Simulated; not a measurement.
# O8Ag6As2, revPBE: a self-consistent calculation at fixed positions

Program: an electronic-structure code (development build), plane waves with its own PAW datasets. The cell is strained, with displaced atoms. It was generated, and needn't be a real material.

## Input

Lengths are in Å, energies in eV and positions fractional. Keys for the starting density, mixing and convergence are left out.

```yaml
crystal:
  lattice:
    - [5.98059, -0.073237, -0.035506]
    - [-0.073237, 6.026566, -0.055831]
    - [-0.035506, -0.055831, 6.042735]
  atoms:
    - { symbol: O, position: [0.351569, 0.350965, 0.337462] }
    - { symbol: O, position: [0.834597, 0.129432, 0.161754] }
    - { symbol: O, position: [0.641455, 0.626023, 0.33885] }
    - { symbol: O, position: [0.148939, 0.865221, 0.142296] }
    - { symbol: O, position: [0.34726, 0.663574, 0.649963] }
    - { symbol: O, position: [0.840769, 0.860049, 0.841951] }
    - { symbol: O, position: [0.637554, 0.343843, 0.636699] }
    - { symbol: O, position: [0.135306, 0.138499, 0.849277] }
    - { symbol: Ag, position: [0.514169, 0.263437, 0.00821] }
    - { symbol: Ag, position: [0.76226, 0.007778, 0.493824] }
    - { symbol: Ag, position: [0.5045, 0.752653, 0.99993] }
    - { symbol: Ag, position: [0.261422, 0.999669, 0.495866] }
    - { symbol: Ag, position: [0.997842, 0.502551, 0.229539] }
    - { symbol: Ag, position: [0.984247, 0.49491, 0.745165] }
    - { symbol: As, position: [0.964043, 0.996694, 0.987861] }
    - { symbol: As, position: [0.510917, 0.498412, 0.482288] }
kpoints:
  mp_grid: { grid: [3, 3, 3], shift: [0.0, 0.5, 0.0] }
magnetization:
  spin_polarized: false
scf:
  occupations: { method: fermi_dirac }
  lower_state_search: "off"
hamiltonian:
  pseudopotentials: { kind: paw }
  xc: revpbe
basis:
  ecutwfc: 420
```

## Result

- Free energy: -59827.7633 eV per cell, -3739.2352 eV per atom (its zero depends on the PAW datasets)
- Energy extrapolated to zero smearing: -59827.7531 eV per cell
- Valence electrons: 192
- k-points at the start of the run: 14
- Spin: not polarised

Electrons near each atom are the smooth valence density's integral over a sphere (radii in Å: O 0.95, Ag 1.40, As 1.40). The spheres may overlap, only waves up to 11 Å⁻¹ are summed, and the values aren't ionic charges.

| Atom | Electrons |
|---|---|
| O 1 | 5.99 |
| O 2 | 6.00 |
| O 3 | 6.32 |
| O 4 | 5.80 |
| O 5 | 5.73 |
| O 6 | 6.37 |
| O 7 | 5.99 |
| O 8 | 5.91 |
| Ag 9 | 17.94 |
| Ag 10 | 17.97 |
| Ag 11 | 17.94 |
| Ag 12 | 17.92 |
| Ag 13 | 17.89 |
| Ag 14 | 17.89 |
| As 15 | 19.74 |
| As 16 | 19.58 |

Long-wave Fourier components of the smooth valence density, as the integral over the cell of the density times exp(-iG·r), in electrons:

| h k l | d, Å | Re | Im |
|---|---|---|---|
| 0 0 1 | 6.042 | 1.65 | -2.93 |
| 0 1 0 | 6.024 | 0.35 | -1.09 |
| 1 0 0 | 5.979 | -1.07 | 7.90 |
| 0 1 -1 | 4.306 | 6.37 | -0.36 |
| 1 -1 0 | 4.297 | 6.94 | -0.16 |
| 1 0 -1 | 4.276 | 9.05 | -0.54 |
| 0 1 1 | 4.227 | 4.04 | 4.24 |
| 1 0 1 | 4.224 | 7.47 | 7.31 |
| 1 1 0 | 4.193 | 11.7 | 0.42 |
| 1 -1 1 | 3.509 | -0.85 | 2.17 |
| 1 -1 -1 | 3.494 | 1.36 | 4.89 |
| 1 1 -1 | 3.480 | -4.13 | 4.04 |
| 1 1 1 | 3.410 | 1.48 | 2.14 |
| 0 0 2 | 3.021 | 32.9 | -0.61 |

This state isn't known to be the ground state.
